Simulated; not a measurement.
# Ba4Au4, PBE with spin-orbit coupling: a self-consistent calculation at fixed positions

Program: an electronic-structure code (development build), plane waves with its own PAW datasets. The cell is strained, with displaced atoms. It was generated, and needn't be a real material.

## Input

Lengths are in Å, energies in eV and positions fractional. Keys for the starting density, mixing and convergence are left out.

```yaml
crystal:
  lattice:
    - [8.189269, 0.007772, -0.015287]
    - [0.0046, 4.84537, 0.020449]
    - [-0.011731, 0.026511, 6.308148]
  atoms:
    - { symbol: Ba, position: [0.199235, 0.195192, 0.632726] }
    - { symbol: Ba, position: [0.304889, 0.747718, 0.142086] }
    - { symbol: Ba, position: [0.702117, 0.251277, 0.855358] }
    - { symbol: Ba, position: [0.810134, 0.787583, 0.372417] }
    - { symbol: Au, position: [0.060958, 0.274042, 0.136115] }
    - { symbol: Au, position: [0.468949, 0.755217, 0.6348] }
    - { symbol: Au, position: [0.529057, 0.272589, 0.395021] }
    - { symbol: Au, position: [0.941374, 0.814813, 0.910004] }
kpoints:
  mp_grid: { grid: [3, 4, 3], shift: [0.5, 0.0, 0.5] }
magnetization:
  noncollinear: true
  spin_orbit: true
scf:
  occupations: { method: fermi_dirac }
hamiltonian:
  pseudopotentials: { kind: paw_fr }
  xc: pbe
basis:
  ecutwfc: 420
```

## Result

- Free energy: -76569.3651 eV per cell, -9571.1706 eV per atom (its zero depends on the PAW datasets)
- Energy extrapolated to zero smearing: -76569.2751 eV per cell
- Valence electrons: 116
- k-points at the start of the run: 19
- Spin: spinor wavefunctions, with every site's spin moment under 0.01 μB

Electrons near each atom are the smooth valence density's integral over a sphere (radii in Å: Ba 1.40, Au 1.40). The spheres may overlap, only waves up to 11 Å⁻¹ are summed, and the values aren't ionic charges.

| Atom | Electrons |
|---|---|
| Ba 1 | 7.41 |
| Ba 2 | 7.41 |
| Ba 3 | 7.42 |
| Ba 4 | 7.40 |
| Au 5 | 17.86 |
| Au 6 | 17.86 |
| Au 7 | 17.86 |
| Au 8 | 17.89 |

Long-wave Fourier components of the smooth valence density, as its integral over the cell times exp(-iG·r), in electrons:

| h k l | d, Å | Re | Im |
|---|---|---|---|
| 1 0 0 | 8.189 | -1.46 | -0.52 |
| 0 0 1 | 6.308 | -0.11 | -1.16 |
| 1 0 -1 | 5.006 | 43.5 | 5.95 |
| 1 0 1 | 4.988 | 35.0 | -4.68 |
| 0 1 0 | 4.845 | 5.59 | -0.77 |
| 1 1 0 | 4.173 | 1.73 | 1.06 |
| 1 -1 0 | 4.167 | 10.3 | 2.82 |
| 2 0 0 | 4.095 | 31.6 | 0.88 |
| 0 1 1 | 3.858 | -19.3 | 9.97 |
| 0 1 -1 | 3.827 | 24.4 | -3.25 |
| 1 -1 -1 | 3.491 | 2.27 | 2.21 |
| 1 1 1 | 3.489 | 4.75 | 6.82 |
| 1 1 -1 | 3.472 | -2.20 | -2.12 |
| 1 -1 1 | 3.462 | 0.12 | 3.79 |

This state isn't known to be the ground state.
